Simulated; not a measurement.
# OP, PBE: a self-consistent calculation at fixed positions

Program: an electronic-structure code (development build), plane waves with its own PAW datasets. The system is an isolated atom, molecule or cluster in a periodic box.

## Input

Lengths are in Å, energies in eV and positions fractional. Keys for the starting density, mixing and convergence are left out.

```yaml
crystal:
  lattice:
    - [9.724055, 0.0, 0.0]
    - [0.0, 7.890556, 0.0]
    - [0.0, 0.0, 6.78537]
  atoms:
    - { symbol: O, position: [0.13076, 0.002851, 0.936201] }
    - { symbol: P, position: [0.060073, 0.222572, 0.787433] }
kpoints:
  mp_grid: { grid: [1, 1, 1], shift: [0.0, 0.0, 0.0] }
magnetization:
  spin_polarized: false
scf:
  occupations: { method: fermi_dirac }
  lower_state_search: "off"
hamiltonian:
  pseudopotentials: { kind: paw }
  xc: pbe
basis:
  ecutwfc: 420
```

## Result

- Free energy: -1316.8814 eV per cell, -658.4407 eV per atom (its zero depends on the PAW datasets)
- Energy extrapolated to zero smearing: -1316.7689 eV per cell
- Valence electrons: 11
- k-points at the start of the run: 1
- Spin: not polarised

Electrons near each atom are the smooth valence density's integral over a sphere (radii in Å: O 0.95, P 1.39). The spheres may overlap, only waves up to 11 Å⁻¹ are summed, and the values aren't ionic charges.

| Atom | Electrons |
|---|---|
| O 1 | 5.21 |
| P 2 | 3.70 |

Long-wave Fourier components of the smooth valence density, as its integral over the cell times exp(-iG·r), in electrons:

| h k l | d, Å | Re | Im |
|---|---|---|---|
| 1 0 0 | 9.724 | 8.05 | -6.00 |
| 0 1 0 | 7.891 | 6.67 | -4.05 |
| 0 0 1 | 6.785 | 6.26 | 5.95 |
| 1 1 0 | 6.127 | 3.09 | -7.79 |
| 1 -1 0 | 6.127 | 5.90 | -1.05 |
| 1 0 1 | 5.565 | 7.10 | 0.51 |
| 1 0 -1 | 5.565 | 1.44 | -8.64 |
| 0 1 1 | 5.145 | 8.32 | 1.84 |
| 0 1 -1 | 5.145 | 2.07 | -3.57 |
| 2 0 0 | 4.862 | 1.87 | -7.51 |
| 1 1 1 | 4.548 | 7.42 | -3.49 |
| 1 1 -1 | 4.548 | -1.22 | -5.13 |
| 1 -1 1 | 4.548 | 2.85 | 0.01 |
| 1 -1 -1 | 4.548 | 4.68 | -5.84 |

This state isn't known to be the ground state.
